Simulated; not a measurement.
# B2Ga6Na2, PBE with spin-orbit coupling: a self-consistent calculation at fixed positions

Program: an electronic-structure code (development build), plane waves with its own PAW datasets. The cell is a known structure type with other elements put in, then strained and with its atoms displaced. It was generated, and needn't be a real material.

## Input

Lengths are in Å, energies in eV and positions fractional. Keys for the starting density, mixing and convergence are left out.

```yaml
crystal:
  lattice:
    - [2.774918, 5.116217, -0.06401]
    - [-2.821954, 5.143373, -0.033532]
    - [-0.030242, -0.05588, 5.820209]
  atoms:
    - { symbol: B, position: [0.313724, 0.323429, 0.474498] }
    - { symbol: B, position: [0.676506, 0.6739, 0.521297] }
    - { symbol: Ga, position: [0.512109, 0.499119, 0.240674] }
    - { symbol: Ga, position: [0.500133, 0.002785, 0.22687] }
    - { symbol: Ga, position: [0.006534, 0.492242, 0.244374] }
    - { symbol: Ga, position: [0.018546, 0.490545, 0.761492] }
    - { symbol: Ga, position: [0.488098, 0.023851, 0.768643] }
    - { symbol: Ga, position: [0.477973, 0.490728, 0.758338] }
    - { symbol: Na, position: [0.982478, 0.018897, 0.002276] }
    - { symbol: Na, position: [0.996759, 0.999105, 0.506866] }
kpoints:
  mp_grid: { grid: [4, 4, 3], shift: [0.0, 0.0, 0.0] }
magnetization:
  noncollinear: true
  spin_orbit: true
scf:
  occupations: { method: fermi_dirac }
hamiltonian:
  pseudopotentials: { kind: paw_fr }
  xc: pbe
basis:
  ecutwfc: 420
```

## Result

- Free energy: -25980.3738 eV per cell, -2598.0374 eV per atom (its zero depends on the PAW datasets)
- Energy extrapolated to zero smearing: -25980.3051 eV per cell
- Valence electrons: 102
- k-points at the start of the run: 26
- Spin: spinor wavefunctions, with every site's spin moment under 0.01 μB

Electrons near each atom are the smooth valence density's integral over a sphere (radii in Å: B 1.15, Ga 1.40, Na 1.40). The spheres may overlap, only waves up to 11 Å⁻¹ are summed, and the values aren't ionic charges.

| Atom | Electrons |
|---|---|
| B 1 | 2.87 |
| B 2 | 2.69 |
| Ga 3 | 11.95 |
| Ga 4 | 12.10 |
| Ga 5 | 12.18 |
| Ga 6 | 12.17 |
| Ga 7 | 12.14 |
| Ga 8 | 12.00 |
| Na 9 | 8.43 |
| Na 10 | 8.29 |

Long-wave Fourier components of the smooth valence density, as its integral over the cell times exp(-iG·r), in electrons:

| h k l | d, Å | Re | Im |
|---|---|---|---|
| 0 0 1 | 5.819 | 0.74 | 0.20 |
| 1 1 0 | 5.129 | -9.87 | 3.02 |
| 0 1 0 | 4.933 | -8.91 | -4.66 |
| 1 0 0 | 4.893 | -8.54 | -2.28 |
| 1 1 -1 | 3.885 | 3.28 | -0.07 |
| 1 1 1 | 3.812 | -3.80 | 0.17 |
| 1 0 -1 | 3.780 | -4.36 | 0.32 |
| 0 1 1 | 3.763 | 3.50 | -0.97 |
| 0 1 -1 | 3.762 | 0.62 | -1.37 |
| 1 0 1 | 3.711 | 1.99 | 0.68 |
| 1 2 0 | 2.930 | -1.76 | 0.68 |
| 0 0 2 | 2.910 | -36.8 | -0.60 |
| 2 1 0 | 2.905 | -1.58 | 1.20 |
| 1 -1 0 | 2.798 | -2.13 | 1.82 |

This state isn't known to be the ground state.
